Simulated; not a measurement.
# Si, r2SCAN: a self-consistent calculation at fixed positions

Program: an electronic-structure code (development build), plane waves with its own PAW datasets. The system is an isolated atom, molecule or cluster in a periodic box.

## Input

Lengths are in Å, energies in eV and positions fractional. Keys for the starting density, mixing and convergence are left out.

```yaml
crystal:
  lattice:
    - [10.170745, 0.0, 0.0]
    - [0.0, 10.170745, 0.0]
    - [0.0, 0.0, 10.170745]
  atoms:
    - { symbol: Si, position: [0.5, 0.5, 0.5], spin: 2.0 }
kpoints:
  mp_grid: { grid: [1, 1, 1], shift: [0.0, 0.0, 0.0] }
magnetization:
  spin_polarized: true
scf:
  occupations: { method: gaussian, width: 0.0107 }
hamiltonian:
  pseudopotentials: { kind: paw }
  xc: r2scan
basis:
  ecutwfc: 500
```

## Result

- Free energy: -634.3985 eV per cell, -634.3985 eV per atom (its zero depends on the PAW datasets)
- Energy extrapolated to zero smearing: -634.3985 eV per cell
- Valence electrons: 4
- k-points at the start of the run: 1 (the crystal's symmetry wasn't imposed)
- Spin: collinear
- Total spin moment of the cell: about 2.0 μB

Electrons near each atom are the smooth valence density's integral over a sphere (radii in Å: Si 1.40). The spheres may overlap, only waves up to 11 Å⁻¹ are summed, and the values aren't ionic charges. The spin moments are the program's own, from other spheres that don't overlap.

| Atom | Electrons | Spin moment, μB |
|---|---|---|
| Si 1 | 2.56 | 2.00 |

Long-wave Fourier components of the smooth valence density, as its integral over the cell times exp(-iG·r), in electrons:

| h k l | d, Å | Re | Im |
|---|---|---|---|
| 0 0 1 | 10.171 | -3.53 | 0.00 |
| 0 1 0 | 10.171 | -3.52 | 0.00 |
| 1 0 0 | 10.171 | -3.53 | 0.00 |
| 0 1 1 | 7.192 | 3.01 | 0.00 |
| 0 1 -1 | 7.192 | 3.20 | 0.00 |
| 1 0 1 | 7.192 | 3.01 | 0.00 |
| 1 0 -1 | 7.192 | 3.22 | 0.00 |
| 1 1 0 | 7.192 | 3.20 | 0.00 |
| 1 -1 0 | 7.192 | 3.01 | 0.00 |
| 1 1 1 | 5.872 | -2.66 | 0.00 |
| 1 1 -1 | 5.872 | -3.00 | 0.00 |
| 1 -1 1 | 5.872 | -2.66 | 0.00 |
| 1 -1 -1 | 5.872 | -2.68 | 0.00 |
| 0 0 2 | 5.085 | 2.44 | 0.00 |

This state isn't known to be the ground state.
